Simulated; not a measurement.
# Ba2CrS4, a composed functional: a self-consistent calculation at fixed positions

Program: an electronic-structure code (development build), plane waves with its own PAW datasets. The cell is a crystal's, with a point defect. It was generated, and needn't be a real material.

## Input

Lengths are in Å, energies in eV and positions fractional. Keys for the starting density, mixing and convergence are left out.

```yaml
crystal:
  lattice:
    - [4.261145, -0.01824, 0.062437]
    - [-0.020526, 4.86067, 0.035659]
    - [0.13838, 0.070232, 9.297953]
  atoms:
    - { symbol: Ba, position: [0.242677, 0.759337, 0.310489] }
    - { symbol: Ba, position: [0.740322, 0.249563, 0.669989] }
    - { symbol: Cr, position: [0.244038, 0.746641, 0.911108] }
    - { symbol: S, position: [0.737994, 0.759303, 0.044971] }
    - { symbol: S, position: [0.214262, 0.26017, 0.944668] }
    - { symbol: S, position: [0.75059, 0.245364, 0.350609] }
    - { symbol: S, position: [0.267997, 0.766863, 0.650627] }
kpoints:
  mp_grid: { grid: [4, 4, 2], shift: [0.5, 0.5, 0.0] }
magnetization:
  spin_polarized: false
scf:
  occupations: { method: fermi_dirac }
  lower_state_search: "off"
hamiltonian:
  pseudopotentials: { kind: paw }
  xc:
    exchange: { pbe: { weight: 1.0, kappa: 0.555, mu: 0.1609 } }
    correlation: { pbe: { weight: 1.0, beta: 0.0362 } }
total_charge: 1
basis:
  ecutwfc: 420
```

## Result

- Free energy: -18755.0904 eV per cell, -2679.2986 eV per atom (its zero depends on the PAW datasets)
- Energy extrapolated to zero smearing: -18754.9581 eV per cell
- Valence electrons: 57
- k-points at the start of the run: 16
- Spin: not polarised

Electrons near each atom are the smooth valence density's integral over a sphere (radii in Å: Ba 1.40, Cr 1.40, S 1.32). The spheres may overlap, only waves up to 11 Å⁻¹ are summed, and the values aren't ionic charges.

| Atom | Electrons |
|---|---|
| Ba 1 | 7.30 |
| Ba 2 | 7.33 |
| Cr 3 | 13.08 |
| S 4 | 5.07 |
| S 5 | 5.09 |
| S 6 | 5.12 |
| S 7 | 5.21 |

Long-wave Fourier components of the smooth valence density, as its integral over the cell times exp(-iG·r), in electrons:

| h k l | d, Å | Re | Im |
|---|---|---|---|
| 0 0 1 | 9.294 | 7.75 | 6.87 |
| 0 1 0 | 4.860 | 0.71 | 11.4 |
| 0 0 2 | 4.647 | 1.53 | 9.91 |
| 0 1 1 | 4.334 | -0.67 | 9.88 |
| 0 1 -1 | 4.280 | -0.67 | 10.5 |
| 1 0 0 | 4.260 | 0.45 | -10.9 |
| 1 0 1 | 3.917 | 6.05 | -9.79 |
| 1 0 -1 | 3.830 | -3.80 | -9.15 |
| 0 1 2 | 3.384 | -6.07 | 3.24 |
| 0 1 -2 | 3.334 | 5.23 | 4.20 |
| 1 -1 0 | 3.217 | -17.7 | 0.56 |
| 1 1 0 | 3.189 | 17.3 | -0.28 |
| 1 0 2 | 3.187 | 12.9 | -1.61 |
| 0 0 3 | 3.098 | 14.4 | 10.9 |

This state isn't known to be the ground state.
